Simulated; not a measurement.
# Pt3Gd, PBE +U with spin-orbit coupling: a self-consistent calculation at fixed positions

Program: an electronic-structure code (development build), plane waves with its own PAW datasets. The cell matches entry 1523412 of the Crystallography Open Database, at 1.003 times its volume per atom.

## Input

Lengths are in Å, energies in eV and positions fractional. Keys for the starting density, mixing and convergence are left out.

```yaml
crystal:
  lattice:
    - [4.095622, 0.0, 0.0]
    - [0.0, 4.095622, 0.0]
    - [0.0, 0.0, 4.095622]
  atoms:
    - { symbol: Pt, position: [0.0, 0.5, 0.5] }
    - { symbol: Pt, position: [0.5, 0.0, 0.5] }
    - { symbol: Pt, position: [0.5, 0.5, 0.0] }
    - { symbol: Gd, position: [0.0, 0.0, 0.0] }
kpoints:
  mp_grid: { grid: [5, 5, 5], shift: [0.0, 0.0, 0.0] }
magnetization:
  noncollinear: true
  spin_orbit: true
scf:
  occupations: { method: fermi_dirac, width: 0.0455 }
hamiltonian:
  pseudopotentials: { kind: paw_fr }
  xc: pbe
  hubbard:
    projectors: all-electron-ortho-atomic
    sites: [{ species: Gd, l: f, u_eff: 7.74 }]
basis:
  ecutwfc: 420
```

## Result

- Free energy: -47010.0126 eV per cell, -11752.5032 eV per atom (its zero depends on the PAW datasets)
- Energy extrapolated to zero smearing: -47009.9784 eV per cell
- Valence electrons: 72
- k-points at the start of the run: 63 (the crystal's symmetry wasn't imposed)
- Spin: spinor wavefunctions, with every site's spin moment under 0.01 μB

Electrons near each atom are the smooth valence density's integral over a sphere (radii in Å: Pt 1.40, Gd 1.40). The spheres may overlap, only waves up to 11 Å⁻¹ are summed, and the values aren't ionic charges.

| Atom | Electrons |
|---|---|
| Pt 1 | 17.00 |
| Pt 2 | 17.00 |
| Pt 3 | 17.00 |
| Gd 4 | 16.15 |

Eigenvalues of the Hubbard occupation matrices (spin and orbital together):

- Gd 4 4f: 0.00 0.00 0.01 0.01 0.01 0.01 0.69 0.69 1.00 1.00 1.00 1.00 1.00 1.00

Long-wave Fourier components of the smooth valence density, as its integral over the cell times exp(-iG·r), in electrons:

| h k l | d, Å | Re | Im |
|---|---|---|---|
| 0 0 1 | 4.096 | -0.44 | 0.00 |
| 0 1 0 | 4.096 | -0.44 | 0.00 |
| 1 0 0 | 4.096 | -0.44 | 0.00 |
| 0 1 1 | 2.896 | -0.28 | 0.00 |
| 0 1 -1 | 2.896 | -0.27 | 0.00 |
| 1 0 1 | 2.896 | -0.27 | 0.00 |
| 1 0 -1 | 2.896 | -0.28 | 0.00 |
| 1 1 0 | 2.896 | -0.28 | 0.00 |
| 1 -1 0 | 2.896 | -0.27 | 0.00 |
| 1 1 1 | 2.365 | 33.0 | 0.00 |
| 1 1 -1 | 2.365 | 33.0 | 0.00 |
| 1 -1 1 | 2.365 | 33.0 | 0.00 |
| 1 -1 -1 | 2.365 | 33.0 | 0.00 |
| 0 0 2 | 2.048 | 26.7 | 0.00 |

A later search on this cell and these settings reached a state 2150 meV per atom lower, so the state above isn't the ground state.
